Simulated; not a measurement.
# CsTa3O10Ca2, a composed functional: a self-consistent calculation at fixed positions

Program: an electronic-structure code (development build), plane waves with its own PAW datasets. The cell is strained, with displaced atoms. It was generated, and needn't be a real material.

## Input

Lengths are in Å, energies in eV and positions fractional. Keys for the starting density, mixing and convergence are left out.

```yaml
crystal:
  lattice:
    - [3.79827115, 0.00524769, -0.01687099]
    - [0.00524769, 3.80047449, -0.00339867]
    - [-0.06656838, -0.01341024, 14.95174062]
  atoms:
    - { symbol: Cs, position: [0.49702125, 0.49128863, 0.50234928] }
    - { symbol: Ta, position: [0.99013984, 0.98968613, 0.00222108] }
    - { symbol: Ta, position: [0.00251077, 0.00171172, 0.27606471] }
    - { symbol: Ta, position: [0.99623497, 0.00034909, 0.71926979] }
    - { symbol: O, position: [0.99970302, 0.49648323, 0.25530608] }
    - { symbol: O, position: [0.50483253, 0.00286432, 0.25377482] }
    - { symbol: O, position: [0.99654497, 0.4921875, 0.74578855] }
    - { symbol: O, position: [0.50138883, 0.00847847, 0.74438535] }
    - { symbol: O, position: [0.99859789, 0.98061504, 0.12531953] }
    - { symbol: O, position: [0.99803859, 0.98319273, 0.87484755] }
    - { symbol: O, position: [0.00493231, 0.99669709, 0.3906186] }
    - { symbol: O, position: [0.99341743, 0.99764687, 0.60784003] }
    - { symbol: Ca, position: [0.49785112, 0.49542528, 0.1444163] }
    - { symbol: Ca, position: [0.5045118, 0.50509351, 0.85098642] }
    - { symbol: O, position: [0.98467045, 0.49302101, 0.99697449] }
    - { symbol: O, position: [0.50736006, 0.01615395, 0.99827283] }
kpoints:
  mp_grid: { grid: [5, 5, 2], shift: [0.5, 0.5, 0.0] }
magnetization:
  spin_polarized: false
scf:
  occupations: { method: fermi_dirac }
  lower_state_search: "off"
hamiltonian:
  pseudopotentials: { kind: paw }
  xc: { exchange: { rpbe: 0.32, b88: 0.68 }, correlation: lyp }
basis:
  ecutwfc: 420
```

## Result

- Free energy: -44891.5904 eV per cell, -2805.7244 eV per atom (its zero depends on the PAW datasets)
- Energy extrapolated to zero smearing: -44891.5904 eV per cell
- Valence electrons: 128
- k-points at the start of the run: 26
- Spin: not polarised

Electrons near each atom are the smooth valence density's integral over a sphere (radii in Å: Cs 1.40, Ta 1.40, O 0.95, Ca 1.40). The spheres may overlap, only waves up to 11 Å⁻¹ are summed, and the values aren't ionic charges.

| Atom | Electrons |
|---|---|
| Cs 1 | 6.71 |
| Ta 2 | 12.89 |
| Ta 3 | 12.74 |
| Ta 4 | 12.83 |
| O 5 | 5.91 |
| O 6 | 5.91 |
| O 7 | 5.90 |
| O 8 | 5.90 |
| O 9 | 5.87 |
| O 10 | 5.82 |
| O 11 | 5.84 |
| O 12 | 5.92 |
| Ca 13 | 8.44 |
| Ca 14 | 8.45 |
| O 15 | 5.93 |
| O 16 | 5.94 |

Long-wave Fourier components of the smooth valence density, as its integral over the cell times exp(-iG·r), in electrons:

| h k l | d, Å | Re | Im |
|---|---|---|---|
| 0 0 1 | 14.951 | 21.5 | 0.20 |
| 0 0 2 | 7.476 | -16.5 | -0.89 |
| 0 0 3 | 4.984 | 9.48 | 0.26 |
| 0 1 0 | 3.800 | 27.0 | 0.08 |
| 1 0 0 | 3.798 | 27.1 | 1.81 |
| 0 0 4 | 3.738 | 23.8 | -0.11 |
| 1 0 -1 | 3.689 | 1.48 | 1.69 |
| 0 1 -1 | 3.685 | 0.62 | 1.14 |
| 0 1 1 | 3.682 | 0.68 | 0.34 |
| 1 0 1 | 3.673 | -0.07 | 1.04 |
| 1 0 -2 | 3.398 | -5.00 | 0.81 |
| 0 1 -2 | 3.390 | -4.52 | 0.99 |
| 0 1 2 | 3.385 | -5.09 | -0.25 |
| 1 0 2 | 3.374 | -4.60 | 0.61 |

This state isn't known to be the ground state.
